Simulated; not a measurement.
# Au6Cu2Co2, a composed functional: a self-consistent calculation at fixed positions

Program: an electronic-structure code (development build), plane waves with its own PAW datasets. The cell is a known structure type with other elements put in, then strained and with its atoms displaced. It was generated, and needn't be a real material.

## Input

Lengths are in Å, energies in eV and positions fractional. Keys for the starting density, mixing and convergence are left out.

```yaml
crystal:
  lattice:
    - [0.016631, 3.350603, 0.013774]
    - [5.892537, -1.646054, 0.00599]
    - [2.726253, -0.018964, -7.903994]
  atoms:
    - { symbol: Au, position: [0.355299, 0.703954, 0.00144] }
    - { symbol: Au, position: [0.611215, 0.262306, 0.03462] }
    - { symbol: Au, position: [0.376056, 0.680157, 0.366661] }
    - { symbol: Au, position: [0.712291, 0.353621, 0.594073] }
    - { symbol: Au, position: [0.053847, 0.166575, 0.324215] }
    - { symbol: Au, position: [0.882228, 0.784778, 0.662318] }
    - { symbol: Cu, position: [0.026881, 0.110602, 0.850498] }
    - { symbol: Cu, position: [0.910067, 0.950072, 0.129987] }
    - { symbol: Co, position: [0.272617, 0.483492, 0.767522] }
    - { symbol: Co, position: [0.769986, 0.518735, 0.218123] }
kpoints:
  mp_grid: { grid: [6, 3, 3], shift: [0.0, 0.0, 0.5] }
magnetization:
  spin_polarized: false
scf:
  occupations: { method: gaussian, width: 0.0814 }
  lower_state_search: "off"
hamiltonian:
  pseudopotentials: { kind: paw }
  xc: { exchange: rpbe, correlation: pbe }
basis:
  ecutwfc: 420
```

## Result

- Free energy: -102497.9148 eV per cell, -10249.7915 eV per atom (its zero depends on the PAW datasets)
- Energy extrapolated to zero smearing: -102497.8917 eV per cell
- Valence electrons: 186
- k-points at the start of the run: 28
- Spin: not polarised

Electrons near each atom are the smooth valence density's integral over a sphere (radii in Å: Au 1.40, Cu 1.40, Co 1.39). The spheres may overlap, only waves up to 11 Å⁻¹ are summed, and the values aren't ionic charges.

| Atom | Electrons |
|---|---|
| Au 1 | 17.95 |
| Au 2 | 18.11 |
| Au 3 | 17.97 |
| Au 4 | 17.93 |
| Au 5 | 17.90 |
| Au 6 | 17.87 |
| Cu 7 | 18.96 |
| Cu 8 | 19.30 |
| Co 9 | 17.21 |
| Co 10 | 17.13 |

Long-wave Fourier components of the smooth valence density, as its integral over the cell times exp(-iG·r), in electrons:

| h k l | d, Å | Re | Im |
|---|---|---|---|
| 0 0 1 | 7.910 | 19.4 | -6.30 |
| 0 1 0 | 5.582 | -11.8 | -2.61 |
| 0 1 1 | 5.472 | 20.8 | -9.87 |
| 0 1 -1 | 3.992 | 9.59 | 1.52 |
| 0 0 2 | 3.955 | -16.7 | -9.70 |
| 0 1 2 | 3.873 | 17.7 | 3.25 |
| 1 0 0 | 3.220 | 19.2 | 11.4 |
| 1 -1 0 | 3.198 | 23.7 | 13.9 |
| 1 0 1 | 3.075 | 10.4 | 0.21 |
| 1 -1 -1 | 3.075 | 7.33 | 2.60 |
| 0 2 1 | 2.949 | -5.32 | -12.5 |
| 1 0 -1 | 2.897 | -11.5 | -6.37 |
| 1 -1 1 | 2.867 | -0.32 | 9.45 |
| 0 1 -2 | 2.824 | -0.09 | -3.84 |

This state isn't known to be the ground state.
